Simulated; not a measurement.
# O8Al4Ca2, r2SCAN: a self-consistent calculation at fixed positions

Program: an electronic-structure code (development build), plane waves with its own PAW datasets. The cell matches entry 1528679 of the Crystallography Open Database, at 0.988 times its volume per atom.

## Input

Lengths are in Å, energies in eV and positions fractional. Keys for the starting density, mixing and convergence are left out.

```yaml
crystal:
  lattice:
    - [5.533154, 0.0, 0.0]
    - [0.0, 3.747228, 0.0]
    - [-1.384125, 0.0, 6.889325]
  atoms:
    - { symbol: O, position: [0.6377, 0.25, 0.0746] }
    - { symbol: O, position: [0.3623, 0.75, 0.9254] }
    - { symbol: O, position: [0.1361, 0.25, 0.0713] }
    - { symbol: O, position: [0.8639, 0.75, 0.9287] }
    - { symbol: Al, position: [0.3434, 0.25, 0.8882] }
    - { symbol: Al, position: [0.6566, 0.75, 0.1118] }
    - { symbol: Ca, position: [0.7309, 0.25, 0.4273] }
    - { symbol: Ca, position: [0.2691, 0.75, 0.5727] }
    - { symbol: O, position: [0.5472, 0.25, 0.6968] }
    - { symbol: O, position: [0.4528, 0.75, 0.3032] }
    - { symbol: O, position: [0.0612, 0.25, 0.6934] }
    - { symbol: O, position: [0.9388, 0.75, 0.3066] }
    - { symbol: Al, position: [0.8454, 0.25, 0.871] }
    - { symbol: Al, position: [0.1546, 0.75, 0.129] }
kpoints:
  mp_grid: { grid: [4, 5, 3], shift: [0.0, 0.5, 0.5] }
magnetization:
  spin_polarized: false
scf:
  occupations: { method: fermi_dirac, width: 0.0145 }
  lower_state_search: "off"
hamiltonian:
  pseudopotentials: { kind: paw }
  xc: r2scan
basis:
  ecutwfc: 500
```

## Result

- Free energy: -10379.3792 eV per cell, -741.3842 eV per atom (its zero depends on the PAW datasets)
- Energy extrapolated to zero smearing: -10379.3792 eV per cell
- Valence electrons: 80
- k-points at the start of the run: 21
- Spin: not polarised

Electrons near each atom are the smooth valence density's integral over a sphere (radii in Å: O 0.95, Al 1.40, Ca 1.40). The spheres may overlap, only waves up to 11 Å⁻¹ are summed, and the values aren't ionic charges.

| Atom | Electrons |
|---|---|
| O 1 | 5.97 |
| O 2 | 5.97 |
| O 3 | 5.96 |
| O 4 | 5.96 |
| Al 5 | 4.23 |
| Al 6 | 4.23 |
| Ca 7 | 8.61 |
| Ca 8 | 8.61 |
| O 9 | 5.84 |
| O 10 | 5.84 |
| O 11 | 5.85 |
| O 12 | 5.85 |
| Al 13 | 3.87 |
| Al 14 | 3.87 |

Long-wave Fourier components of the smooth valence density, as the integral over the cell of the density times exp(-iG·r), in electrons:

| h k l | d, Å | Re | Im |
|---|---|---|---|
| 0 0 1 | 6.889 | 3.52 | 0.00 |
| 1 0 0 | 5.425 | -2.11 | 0.00 |
| 1 0 -1 | 4.740 | -5.88 | 0.00 |
| 1 0 1 | 3.905 | 8.29 | 0.00 |
| 0 0 2 | 3.445 | 4.42 | 0.00 |
| 0 1 1 | 3.292 | 6.09 | 0.00 |
| 0 1 -1 | 3.292 | -6.09 | 0.00 |
| 1 0 -2 | 3.208 | 9.51 | 0.00 |
| 1 1 0 | 3.083 | 10.8 | 0.00 |
| 1 -1 0 | 3.083 | -10.8 | 0.00 |
| 1 1 -1 | 2.940 | -10.1 | 0.00 |
| 1 -1 -1 | 2.940 | 10.1 | 0.00 |
| 2 0 -1 | 2.712 | 0.96 | 0.00 |
| 2 0 0 | 2.712 | 0.40 | 0.00 |

This state isn't known to be the ground state.
